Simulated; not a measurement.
# Rb2SbAgC6, a composed functional: a self-consistent calculation at fixed positions

Program: an electronic-structure code (development build), plane waves with its own PAW datasets. The cell is a known structure type with other elements put in, then strained and with its atoms displaced. It was generated, and needn't be a real material.

## Input

Lengths are in Å, energies in eV and positions fractional. Keys for the starting density, mixing and convergence are left out.

```yaml
crystal:
  lattice:
    - [-0.256258, 4.25631, 4.334628]
    - [4.243162, -0.260812, 4.339182]
    - [4.337691, 4.355393, -0.355341]
  atoms:
    - { symbol: Rb, position: [0.263549, 0.239938, 0.232281] }
    - { symbol: Rb, position: [0.730916, 0.758858, 0.776374] }
    - { symbol: Sb, position: [0.99741, 0.007823, 0.990524] }
    - { symbol: Ag, position: [0.495905, 0.491045, 0.515535] }
    - { symbol: C, position: [0.7615, 0.244102, 0.252171] }
    - { symbol: C, position: [0.233043, 0.741983, 0.263095] }
    - { symbol: C, position: [0.241316, 0.748707, 0.758908] }
    - { symbol: C, position: [0.768581, 0.244433, 0.753203] }
    - { symbol: C, position: [0.254794, 0.239908, 0.738033] }
    - { symbol: C, position: [0.751167, 0.755614, 0.236546] }
kpoints:
  mp_grid: { grid: [4, 4, 4], shift: [0.5, 0.0, 0.0] }
magnetization:
  spin_polarized: false
scf:
  occupations: { method: methfessel_paxton, width: 0.0443 }
  lower_state_search: "off"
hamiltonian:
  pseudopotentials: { kind: paw }
  xc: { exchange: rpbe, correlation: lyp }
basis:
  ecutwfc: 420
```

## Result

- Free energy: -22118.7622 eV per cell, -2211.8762 eV per atom (its zero depends on the PAW datasets)
- Energy extrapolated to zero smearing: -22118.7628 eV per cell
- Valence electrons: 76
- k-points at the start of the run: 32
- Spin: not polarised

Electrons near each atom are the smooth valence density's integral over a sphere (radii in Å: Rb 1.40, Sb 1.40, Ag 1.40, C 1.06). The spheres may overlap, only waves up to 11 Å⁻¹ are summed, and the values aren't ionic charges.

| Atom | Electrons |
|---|---|
| Rb 1 | 7.53 |
| Rb 2 | 7.54 |
| Sb 3 | 13.50 |
| Ag 4 | 18.22 |
| C 5 | 3.31 |
| C 6 | 3.27 |
| C 7 | 3.35 |
| C 8 | 3.40 |
| C 9 | 3.32 |
| C 10 | 3.27 |

Long-wave Fourier components of the smooth valence density, as its integral over the cell times exp(-iG·r), in electrons:

| h k l | d, Å | Re | Im |
|---|---|---|---|
| 0 0 1 | 5.346 | -2.31 | 2.30 |
| 0 1 0 | 5.202 | -3.00 | -1.52 |
| 1 0 0 | 5.197 | -4.42 | -0.24 |
| 1 1 1 | 4.810 | -4.73 | 0.61 |
| 1 1 0 | 4.492 | 20.7 | 0.98 |
| 1 0 1 | 4.423 | 20.7 | 0.32 |
| 0 1 1 | 4.406 | 20.9 | 0.37 |
| 0 1 -1 | 3.290 | 26.9 | 1.46 |
| 1 0 -1 | 3.281 | 26.6 | 2.22 |
| 1 -1 0 | 3.188 | 26.3 | 0.55 |
| 1 1 2 | 3.059 | 25.1 | 0.36 |
| 2 1 1 | 3.029 | 25.4 | 0.29 |
| 1 2 1 | 3.026 | 25.2 | 0.00 |
| 1 1 -1 | 2.819 | -5.31 | -3.05 |

This state isn't known to be the ground state.
